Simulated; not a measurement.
# Rb2P2O8H4, a composed functional: a self-consistent calculation at fixed positions

Program: an electronic-structure code (development build), plane waves with its own PAW datasets. The cell is a known structure type with other elements put in, at an estimated volume, with no exact symmetry. It was generated, and needn't be a real material.

## Input

Lengths are in Å, energies in eV and positions fractional. Keys for the starting density, mixing and convergence are left out.

```yaml
crystal:
  lattice:
    - [-0.03903234, 5.22647302, 3.44391433]
    - [-0.08834281, -5.20636798, 3.41349499]
    - [5.28482056, 0.01481525, -3.52589712]
  atoms:
    - { symbol: Rb, position: [0.507178, 0.518496, 0.999097] }
    - { symbol: Rb, position: [0.263932, 0.762082, 0.500698] }
    - { symbol: P, position: [0.002767, 0.005082, 0.00623] }
    - { symbol: P, position: [0.747235, 0.248171, 0.502867] }
    - { symbol: O, position: [0.273763, 0.212392, 0.231626] }
    - { symbol: O, position: [0.972183, 0.041792, 0.771254] }
    - { symbol: O, position: [0.804356, 0.227917, 0.266854] }
    - { symbol: O, position: [0.973465, 0.518796, 0.737621] }
    - { symbol: O, position: [0.965996, 0.728871, 0.934152] }
    - { symbol: O, position: [0.804909, 0.035936, 0.069928] }
    - { symbol: O, position: [0.775892, 0.043836, 0.563465] }
    - { symbol: O, position: [0.465301, 0.199341, 0.425899] }
    - { symbol: H, position: [0.292646, 0.363045, 0.37019] }
    - { symbol: H, position: [0.983496, 0.917249, 0.626742] }
    - { symbol: H, position: [0.640945, 0.220855, 0.112839] }
    - { symbol: H, position: [0.105689, 0.534336, 0.864372] }
kpoints:
  mp_grid: { grid: [4, 4, 4], shift: [0.0, 0.5, 0.5] }
magnetization:
  spin_polarized: false
scf:
  occupations: { method: fermi_dirac }
  lower_state_search: "off"
hamiltonian:
  pseudopotentials: { kind: paw }
  xc: { exchange: pbe, correlation: lda }
basis:
  ecutwfc: 420
```

## Result

- Free energy: -12803.7547 eV per cell, -800.2347 eV per atom (its zero depends on the PAW datasets)
- Energy extrapolated to zero smearing: -12803.6784 eV per cell
- Valence electrons: 80
- k-points at the start of the run: 32
- Spin: not polarised

Electrons near each atom are the smooth valence density's integral over a sphere (radii in Å: Rb 1.40, P 1.39, O 0.95, H 0.66). The spheres may overlap, only waves up to 11 Å⁻¹ are summed, and the values aren't ionic charges.

| Atom | Electrons |
|---|---|
| Rb 1 | 7.52 |
| Rb 2 | 7.52 |
| P 3 | 10.63 |
| P 4 | 9.88 |
| O 5 | 6.30 |
| O 6 | 6.18 |
| O 7 | 6.08 |
| O 8 | 6.32 |
| O 9 | 6.06 |
| O 10 | 6.19 |
| O 11 | 6.12 |
| O 12 | 6.07 |
| H 13 | 1.00 |
| H 14 | 0.90 |
| H 15 | 0.74 |
| H 16 | 1.24 |

Long-wave Fourier components of the smooth valence density, as its integral over the cell times exp(-iG·r), in electrons:

| h k l | d, Å | Re | Im |
|---|---|---|---|
| 0 0 1 | 5.218 | 0.42 | -0.35 |
| 1 -1 0 | 5.216 | -0.18 | 1.64 |
| 0 1 -1 | 5.089 | 10.2 | 10.2 |
| 1 0 -1 | 5.088 | 10.5 | -10.3 |
| 1 0 0 | 4.978 | 11.1 | 8.74 |
| 0 1 0 | 4.936 | 10.4 | -10.7 |
| 1 -1 1 | 3.707 | 17.4 | -0.85 |
| 1 -1 -1 | 3.671 | 18.0 | 0.66 |
| 1 1 -1 | 3.427 | 1.69 | -0.19 |
| 0 1 -2 | 3.020 | 4.26 | 16.5 |
| 1 0 -2 | 3.010 | -16.3 | 3.70 |
| 1 -2 1 | 2.987 | -12.5 | 3.59 |
| 2 -1 -1 | 2.986 | 3.67 | -13.5 |
| 2 -1 0 | 2.973 | -14.7 | -1.86 |

This state isn't known to be the ground state.
